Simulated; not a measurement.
# Ca5Sr, r2SCAN: a self-consistent calculation at fixed positions

Program: an electronic-structure code (development build), plane waves with its own PAW datasets. The cell is a known structure type with other elements put in, at an estimated volume. It was generated, and needn't be a real material.

## Input

Lengths are in Å, energies in eV and positions fractional. Keys for the starting density, mixing and convergence are left out.

```yaml
crystal:
  lattice:
    - [3.167973, 5.487086, 0.0]
    - [-3.167973, 5.487086, 0.0]
    - [0.0, 0.0, 5.170862]
  atoms:
    - { symbol: Ca, position: [0.3333, 0.3334, 0.0] }
    - { symbol: Ca, position: [0.6666, 0.6667, 0.0] }
    - { symbol: Ca, position: [0.5, 0.5, 0.5] }
    - { symbol: Ca, position: [0.5, 0.0, 0.5] }
    - { symbol: Ca, position: [0.0, 0.5, 0.5] }
    - { symbol: Sr, position: [0.0, 0.0, 0.0] }
kpoints:
  mp_grid: { grid: [4, 4, 4], shift: [0.0, 0.0, 0.0] }
magnetization:
  spin_polarized: false
scf:
  occupations: { method: gaussian, width: 0.0535 }
  lower_state_search: "off"
hamiltonian:
  pseudopotentials: { kind: paw }
  xc: r2scan
basis:
  ecutwfc: 500
```

## Result

- Free energy: -12658.3790 eV per cell, -2109.7298 eV per atom (its zero depends on the PAW datasets)
- Energy extrapolated to zero smearing: -12658.3738 eV per cell
- Valence electrons: 60
- k-points at the start of the run: 21
- Spin: not polarised

Electrons near each atom are the smooth valence density's integral over a sphere (radii in Å: Ca 1.40, Sr 1.40). The spheres may overlap, only waves up to 11 Å⁻¹ are summed, and the values aren't ionic charges.

| Atom | Electrons |
|---|---|
| Ca 1 | 8.62 |
| Ca 2 | 8.62 |
| Ca 3 | 8.64 |
| Ca 4 | 8.64 |
| Ca 5 | 8.64 |
| Sr 6 | 8.04 |

Long-wave Fourier components of the smooth valence density, as its integral over the cell times exp(-iG·r), in electrons:

| h k l | d, Å | Re | Im |
|---|---|---|---|
| 0 1 0 | 5.487 | -8.53 | 0.00 |
| 1 0 0 | 5.487 | -8.53 | 0.00 |
| 1 1 0 | 5.487 | -8.53 | 0.00 |
| 0 0 1 | 5.171 | -0.59 | 0.00 |
| 0 1 1 | 3.763 | 5.77 | 0.00 |
| 0 1 -1 | 3.763 | 5.77 | 0.00 |
| 1 0 1 | 3.763 | 5.77 | 0.00 |
| 1 0 -1 | 3.763 | 5.77 | 0.00 |
| 1 1 1 | 3.763 | 5.78 | 0.00 |
| 1 1 -1 | 3.763 | 5.78 | 0.00 |
| 1 -1 0 | 3.168 | 10.8 | 0.01 |
| 1 2 0 | 3.168 | 10.8 | 0.00 |
| 2 1 0 | 3.168 | 10.8 | 0.00 |
| 0 2 0 | 2.744 | 14.5 | 0.00 |

This state isn't known to be the ground state.
